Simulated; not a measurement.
# Ce4Ni4Sn4, a composed functional: a self-consistent calculation at fixed positions

Program: an electronic-structure code (development build), plane waves with its own PAW datasets. The cell is strained, with displaced atoms. It was generated, and needn't be a real material.

## Input

Lengths are in Å, energies in eV and positions fractional. Keys for the starting density, mixing and convergence are left out.

```yaml
crystal:
  lattice:
    - [7.375363, -0.002341, -0.002988]
    - [-0.002364, 7.905968, 0.029129]
    - [-0.001823, 0.017595, 4.600993]
  atoms:
    - { symbol: Ce, position: [0.482081, 0.205762, 0.721659] }
    - { symbol: Ce, position: [0.532972, 0.798607, 0.265031] }
    - { symbol: Ce, position: [0.055334, 0.692739, 0.263747] }
    - { symbol: Ce, position: [0.979531, 0.288401, 0.737657] }
    - { symbol: Ni, position: [0.718015, 0.586835, 0.720012] }
    - { symbol: Ni, position: [0.334375, 0.42797, 0.252505] }
    - { symbol: Ni, position: [0.79555, 0.095517, 0.262091] }
    - { symbol: Ni, position: [0.191919, 0.922763, 0.716501] }
    - { symbol: Sn, position: [0.815273, 0.896858, 0.725395] }
    - { symbol: Sn, position: [0.171824, 0.097044, 0.27453] }
    - { symbol: Sn, position: [0.68034, 0.390981, 0.253953] }
    - { symbol: Sn, position: [0.32325, 0.606609, 0.741048] }
kpoints:
  mp_grid: { grid: [3, 3, 4], shift: [0.0, 0.0, 0.0] }
magnetization:
  spin_polarized: false
scf:
  occupations: { method: fermi_dirac, width: 0.1079 }
  lower_state_search: standard
hamiltonian:
  pseudopotentials: { kind: paw }
  xc: { exchange: r2scan, correlation: pbesol }
basis:
  ecutwfc: 500
```

## Result

- Free energy: -73995.3299 eV per cell, -6166.2775 eV per atom (its zero depends on the PAW datasets)
- Energy extrapolated to zero smearing: -73994.9592 eV per cell
- Valence electrons: 176
- k-points at the start of the run: 19
- Spin: not polarised

Electrons near each atom are the smooth valence density's integral over a sphere (radii in Å: Ce 1.40, Ni 1.38, Sn 1.40). The spheres may overlap, only waves up to 11 Å⁻¹ are summed, and the values aren't ionic charges.

| Atom | Electrons |
|---|---|
| Ce 1 | 9.32 |
| Ce 2 | 9.31 |
| Ce 3 | 9.32 |
| Ce 4 | 9.33 |
| Ni 5 | 17.54 |
| Ni 6 | 17.62 |
| Ni 7 | 17.63 |
| Ni 8 | 17.63 |
| Sn 9 | 12.47 |
| Sn 10 | 12.47 |
| Sn 11 | 12.53 |
| Sn 12 | 12.49 |

Long-wave Fourier components of the smooth valence density, as the integral over the cell of the density times exp(-iG·r), in electrons:

| h k l | d, Å | Re | Im |
|---|---|---|---|
| 0 1 0 | 7.906 | -0.18 | -0.48 |
| 1 0 0 | 7.375 | -1.51 | 1.82 |
| 1 -1 0 | 5.395 | 22.1 | -1.52 |
| 1 1 0 | 5.391 | 29.2 | 0.66 |
| 0 0 1 | 4.601 | -15.4 | -0.67 |
| 0 1 1 | 3.990 | -32.4 | -0.16 |
| 0 1 -1 | 3.964 | 26.1 | -3.79 |
| 0 2 0 | 3.953 | 19.1 | -3.92 |
| 1 0 -1 | 3.905 | -0.91 | -5.55 |
| 1 0 1 | 3.902 | -1.12 | 4.80 |
| 2 0 0 | 3.688 | -46.6 | 1.13 |
| 1 -1 -1 | 3.510 | -24.7 | 2.18 |
| 1 1 1 | 3.508 | 20.3 | -4.50 |
| 1 1 -1 | 3.492 | -23.8 | 10.6 |

This state isn't known to be the ground state. Spin polarisation was switched off, and a magnetic state may lie much lower.
